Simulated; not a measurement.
# Ba2Si2Zn2, r2SCAN: a self-consistent calculation at fixed positions

Program: an electronic-structure code (development build), plane waves with its own PAW datasets. The cell is disordered. It was generated, and needn't be a real material.

## Input

Lengths are in Å, energies in eV and positions fractional. Keys for the starting density, mixing and convergence are left out.

```yaml
crystal:
  lattice:
    - [5.473196, 0.193125, 1.102622]
    - [0.855286, 6.069736, 0.660377]
    - [-0.61632, -0.153843, 5.402221]
  atoms:
    - { symbol: Ba, position: [0.973519, 0.79126, 0.262156] }
    - { symbol: Ba, position: [0.399588, 0.979921, 0.703142] }
    - { symbol: Si, position: [0.190819, 0.269636, 0.190443] }
    - { symbol: Si, position: [0.498228, 0.532586, 0.048774] }
    - { symbol: Zn, position: [0.144803, 0.503233, 0.767762] }
    - { symbol: Zn, position: [0.836697, 0.216398, 0.87037] }
kpoints:
  mp_grid: { grid: [4, 3, 4], shift: [0.5, 0.0, 0.5] }
magnetization:
  spin_polarized: false
scf:
  occupations: { method: fermi_dirac, width: 0.01 }
  lower_state_search: "off"
hamiltonian:
  pseudopotentials: { kind: paw }
  xc: r2scan
basis:
  ecutwfc: 500
```

## Result

- Free energy: -19857.9703 eV per cell, -3309.6617 eV per atom (its zero depends on the PAW datasets)
- Energy extrapolated to zero smearing: -19857.9696 eV per cell
- Valence electrons: 52
- k-points at the start of the run: 24
- Spin: not polarised

Electrons near each atom are the smooth valence density's integral over a sphere (radii in Å: Ba 1.40, Si 1.40, Zn 1.40). The spheres may overlap, only waves up to 11 Å⁻¹ are summed, and the values aren't ionic charges.

| Atom | Electrons |
|---|---|
| Ba 1 | 7.39 |
| Ba 2 | 7.39 |
| Si 3 | 3.07 |
| Si 4 | 3.07 |
| Zn 5 | 11.16 |
| Zn 6 | 11.12 |

Long-wave Fourier components of the smooth valence density, as the integral over the cell of the density times exp(-iG·r), in electrons:

| h k l | d, Å | Re | Im |
|---|---|---|---|
| 0 1 0 | 6.045 | -2.77 | -4.81 |
| 1 0 0 | 5.469 | 11.5 | -4.93 |
| 0 0 1 | 5.414 | 9.66 | 14.6 |
| 1 1 0 | 4.495 | -0.08 | 5.48 |
| 0 1 1 | 4.132 | 6.20 | -11.0 |
| 1 0 1 | 3.997 | 6.72 | 5.42 |
| 0 1 -1 | 3.940 | -12.2 | -3.45 |
| 1 -1 0 | 3.724 | -11.7 | 8.30 |
| 1 0 -1 | 3.713 | -0.12 | 3.84 |
| 1 1 1 | 3.634 | 9.12 | -2.78 |
| 1 1 -1 | 3.306 | 5.65 | 0.31 |
| 1 -1 1 | 3.098 | -14.6 | -9.60 |
| 1 -1 -1 | 3.039 | 9.14 | 21.2 |
| 0 2 0 | 3.022 | 1.13 | -1.60 |

This state isn't known to be the ground state.
